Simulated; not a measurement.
# HC3, PBE: a self-consistent calculation at fixed positions

Program: an electronic-structure code (development build), plane waves with its own PAW datasets. The system is an isolated atom, molecule or cluster in a periodic box.

## Input

Lengths are in Å, energies in eV and positions fractional. Keys for the starting density, mixing and convergence are left out.

```yaml
crystal:
  lattice:
    - [14.394773, 0.0, 0.0]
    - [0.0, 14.394773, 0.0]
    - [0.0, 0.0, 14.394773]
  atoms:
    - { symbol: H, position: [0.5, 0.5, 0.5] }
    - { symbol: C, position: [0.515057823, 0.440981816, 0.457391992] }
    - { symbol: C, position: [0.493131457, 0.44201626, 0.363927902] }
    - { symbol: C, position: [0.557004177, 0.362377422, 0.495894149] }
kpoints:
  mp_grid: { grid: [1, 1, 1], shift: [0.0, 0.0, 0.0] }
magnetization:
  spin_polarized: false
scf:
  occupations: { method: fermi_dirac }
  lower_state_search: "off"
hamiltonian:
  pseudopotentials: { kind: paw }
  xc: pbe
basis:
  ecutwfc: 420
```

## Result

- Free energy: -759.0138 eV per cell, -189.7535 eV per atom (its zero depends on the PAW datasets)
- Energy extrapolated to zero smearing: -758.9322 eV per cell
- Valence electrons: 13
- k-points at the start of the run: 1
- Spin: not polarised

Electrons near each atom are the smooth valence density's integral over a sphere (radii in Å: H 0.66, C 1.06). The spheres may overlap, only waves up to 11 Å⁻¹ are summed, and the values aren't ionic charges.

| Atom | Electrons |
|---|---|
| H 1 | 0.87 |
| C 2 | 4.75 |
| C 3 | 3.57 |
| C 4 | 3.54 |

Long-wave Fourier components of the smooth valence density, as its integral over the cell times exp(-iG·r), in electrons:

| h k l | d, Å | Re | Im |
|---|---|---|---|
| 0 0 1 | 14.395 | -11.1 | -4.14 |
| 0 1 0 | 14.395 | -10.7 | -5.87 |
| 1 0 0 | 14.395 | -12.4 | 1.60 |
| 0 1 1 | 10.179 | 7.52 | 8.89 |
| 0 1 -1 | 10.179 | 10.5 | 1.43 |
| 1 0 1 | 10.179 | 10.5 | 2.40 |
| 1 0 -1 | 10.179 | 10.6 | -5.62 |
| 1 1 0 | 10.179 | 11.4 | 4.47 |
| 1 -1 0 | 10.179 | 9.11 | -6.54 |
| 1 1 1 | 8.311 | -8.27 | -7.39 |
| 1 1 -1 | 8.311 | -11.2 | -0.14 |
| 1 -1 1 | 8.311 | -8.91 | 2.26 |
| 1 -1 -1 | 8.311 | -6.08 | 9.50 |
| 0 0 2 | 7.197 | 6.95 | 5.54 |

This state isn't known to be the ground state.
